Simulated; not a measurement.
# N4Sb2Th4, PBE: a self-consistent calculation at fixed positions

Program: an electronic-structure code (development build), plane waves with its own PAW datasets. The cell is disordered. It was generated, and needn't be a real material.

## Input

Lengths are in Å, energies in eV and positions fractional. Keys for the starting density, mixing and convergence are left out.

```yaml
crystal:
  lattice:
    - [5.764072, 1.226511, 0.108232]
    - [0.497874, 6.086033, 0.361685]
    - [0.573595, 0.747439, 6.798469]
  atoms:
    - { symbol: "N", position: [0.681305, 0.731839, 0.27552] }
    - { symbol: "N", position: [0.519498, 0.076982, 0.873962] }
    - { symbol: "N", position: [0.755506, 0.221081, 0.743322] }
    - { symbol: "N", position: [0.32013, 0.999594, 0.508575] }
    - { symbol: Sb, position: [0.626058, 0.385976, 0.436451] }
    - { symbol: Sb, position: [0.18322, 0.310378, 0.730778] }
    - { symbol: Th, position: [0.938107, 0.827991, 0.586564] }
    - { symbol: Th, position: [0.975547, 0.992073, 0.068937] }
    - { symbol: Th, position: [0.477641, 0.618007, 0.855259] }
    - { symbol: Th, position: [0.149653, 0.403308, 0.271495] }
kpoints:
  mp_grid: { grid: [3, 3, 3], shift: [0.5, 0.5, 0.0] }
magnetization:
  spin_polarized: false
scf:
  occupations: { method: fermi_dirac }
  lower_state_search: "off"
hamiltonian:
  pseudopotentials: { kind: paw }
  xc: pbe
basis:
  ecutwfc: 420
```

## Result

- Free energy: -67434.7324 eV per cell, -6743.4732 eV per atom (its zero depends on the PAW datasets)
- Energy extrapolated to zero smearing: -67434.5883 eV per cell
- Valence electrons: 98
- k-points at the start of the run: 14
- Spin: not polarised

Electrons near each atom are the smooth valence density's integral over a sphere (radii in Å: N 1.02, Sb 1.40, Th 1.40). The spheres may overlap, only waves up to 11 Å⁻¹ are summed, and the values aren't ionic charges.

| Atom | Electrons |
|---|---|
| N 1 | 4.46 |
| N 2 | 4.49 |
| N 3 | 4.62 |
| N 4 | 4.45 |
| Sb 5 | 13.16 |
| Sb 6 | 13.22 |
| Th 7 | 8.53 |
| Th 8 | 8.54 |
| Th 9 | 8.50 |
| Th 10 | 8.59 |

Long-wave Fourier components of the smooth valence density, as its integral over the cell times exp(-iG·r), in electrons:

| h k l | d, Å | Re | Im |
|---|---|---|---|
| 0 0 1 | 6.739 | -11.2 | 10.5 |
| 0 1 0 | 5.796 | -6.15 | -13.2 |
| 1 0 0 | 5.628 | 0.93 | -1.09 |
| 0 1 1 | 4.750 | 14.9 | 8.65 |
| 1 1 0 | 4.734 | 2.01 | 2.52 |
| 1 0 1 | 4.493 | 9.46 | -6.21 |
| 1 1 1 | 4.259 | -1.68 | -2.52 |
| 1 0 -1 | 4.165 | -5.25 | -1.92 |
| 0 1 -1 | 4.108 | 0.39 | 1.23 |
| 1 -1 0 | 3.579 | 14.5 | 0.94 |
| 1 1 -1 | 3.577 | 1.18 | 3.52 |
| 0 0 2 | 3.369 | -6.70 | 7.04 |
| 1 -1 -1 | 3.216 | 5.79 | 14.9 |
| 0 1 2 | 3.117 | 13.1 | -2.73 |

This state isn't known to be the ground state.
